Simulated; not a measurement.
# O3SrMn, PBE: a self-consistent calculation at fixed positions

Program: an electronic-structure code (development build), plane waves with its own PAW datasets. The cell is a known structure type with other elements put in, then strained and with its atoms displaced. It was generated, and needn't be a real material.

## Input

Lengths are in Å, energies in eV and positions fractional. Keys for the starting density, mixing and convergence are left out.

```yaml
crystal:
  lattice:
    - [4.012521, -0.013892, -0.169181]
    - [-0.013892, 4.05049, 0.084788]
    - [-0.169181, 0.084788, 3.880316]
  atoms:
    - { symbol: O, position: [0.507167, 0.006198, 0.005786] }
    - { symbol: O, position: [0.007721, 0.50597, 0.999716] }
    - { symbol: O, position: [0.007513, 0.999084, 0.507991] }
    - { symbol: Sr, position: [0.494338, 0.498468, 0.488557] }
    - { symbol: Mn, position: [0.99629, 0.9846, 0.001741] }
kpoints:
  mp_grid: { grid: [5, 5, 5], shift: [0.5, 0.5, 0.0] }
magnetization:
  spin_polarized: false
scf:
  occupations: { method: fermi_dirac }
  lower_state_search: "off"
hamiltonian:
  pseudopotentials: { kind: paw }
  xc: pbe
basis:
  ecutwfc: 420
```

## Result

- Free energy: -9147.6805 eV per cell, -1829.5361 eV per atom (its zero depends on the PAW datasets)
- Energy extrapolated to zero smearing: -9147.5803 eV per cell
- Valence electrons: 43
- k-points at the start of the run: 63
- Spin: not polarised

Electrons near each atom are the smooth valence density's integral over a sphere (radii in Å: O 0.95, Sr 1.40, Mn 1.40). The spheres may overlap, only waves up to 11 Å⁻¹ are summed, and the values aren't ionic charges.

| Atom | Electrons |
|---|---|
| O 1 | 5.60 |
| O 2 | 5.60 |
| O 3 | 5.62 |
| Sr 4 | 8.01 |
| Mn 5 | 15.12 |

Long-wave Fourier components of the smooth valence density, as the integral over the cell of the density times exp(-iG·r), in electrons:

| h k l | d, Å | Re | Im |
|---|---|---|---|
| 0 1 0 | 4.048 | 10.7 | 1.11 |
| 1 0 0 | 4.001 | 10.7 | -0.20 |
| 0 0 1 | 3.867 | 10.8 | -0.48 |
| 1 0 -1 | 2.908 | 10.1 | -0.01 |
| 0 1 1 | 2.857 | 9.88 | 1.25 |
| 1 -1 0 | 2.852 | 9.85 | -0.78 |
| 1 1 0 | 2.840 | 9.80 | 1.97 |
| 0 1 -1 | 2.739 | 9.49 | 0.71 |
| 1 0 1 | 2.669 | 9.32 | 1.10 |
| 1 -1 -1 | 2.401 | -5.84 | -0.47 |
| 1 1 -1 | 2.323 | -5.53 | 1.69 |
| 1 1 1 | 2.256 | -5.13 | 1.63 |
| 1 -1 1 | 2.202 | -4.87 | -0.45 |
| 0 2 0 | 2.024 | 18.8 | 1.06 |

This state isn't known to be the ground state. Spin polarisation was switched off, and a magnetic state may lie much lower.
